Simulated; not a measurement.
# Ir2C2, r2SCAN: a self-consistent calculation at fixed positions

Program: an electronic-structure code (development build), plane waves with its own PAW datasets. The cell is a known structure type with other elements put in, at an estimated volume. It was generated, and needn't be a real material.

## Input

Lengths are in Å, energies in eV and positions fractional. Keys for the starting density, mixing and convergence are left out.

```yaml
crystal:
  lattice:
    - [3.958913, 0.0, 0.0]
    - [0.0, 2.454313, 0.0]
    - [0.0, 0.0, 4.278152]
  atoms:
    - { symbol: Ir, position: [0.25, 0.5, 0.667] }
    - { symbol: Ir, position: [0.75, 0.5, 0.333] }
    - { symbol: C, position: [0.25, 0.0, 0.167] }
    - { symbol: C, position: [0.75, 0.0, 0.833] }
kpoints:
  mp_grid: { grid: [5, 7, 4], shift: [0.0, 0.0, 0.5] }
magnetization:
  spin_polarized: false
scf:
  occupations: { method: fermi_dirac }
  lower_state_search: "off"
hamiltonian:
  pseudopotentials: { kind: paw }
  xc: r2scan
basis:
  ecutwfc: 500
```

## Result

- Free energy: -24390.4613 eV per cell, -6097.6153 eV per atom (its zero depends on the PAW datasets)
- Energy extrapolated to zero smearing: -24390.4100 eV per cell
- Valence electrons: 42
- k-points at the start of the run: 24
- Spin: not polarised

Electrons near each atom are the smooth valence density's integral over a sphere (radii in Å: Ir 1.40, C 1.06). The spheres may overlap, only waves up to 11 Å⁻¹ are summed, and the values aren't ionic charges.

| Atom | Electrons |
|---|---|
| Ir 1 | 16.50 |
| Ir 2 | 16.50 |
| C 3 | 3.46 |
| C 4 | 3.46 |

Long-wave Fourier components of the smooth valence density, as its integral over the cell times exp(-iG·r), in electrons:

| h k l | d, Å | Re | Im |
|---|---|---|---|
| 0 0 1 | 4.278 | -9.85 | 0.00 |
| 1 0 1 | 2.906 | 13.0 | 0.00 |
| 1 0 -1 | 2.906 | -13.0 | 0.00 |
| 0 1 0 | 2.454 | -12.4 | 0.00 |
| 0 0 2 | 2.139 | -7.67 | 0.00 |
| 0 1 1 | 2.129 | 7.68 | 0.00 |
| 0 1 -1 | 2.129 | 7.68 | 0.00 |
| 2 0 0 | 1.980 | -13.4 | 0.00 |
| 1 0 2 | 1.882 | -10.4 | 0.00 |
| 1 0 -2 | 1.882 | 10.4 | 0.00 |
| 1 1 1 | 1.875 | -10.3 | 0.00 |
| 1 1 -1 | 1.875 | 10.3 | 0.00 |
| 1 -1 1 | 1.875 | -10.3 | 0.00 |
| 1 -1 -1 | 1.875 | 10.3 | 0.00 |

This state isn't known to be the ground state.
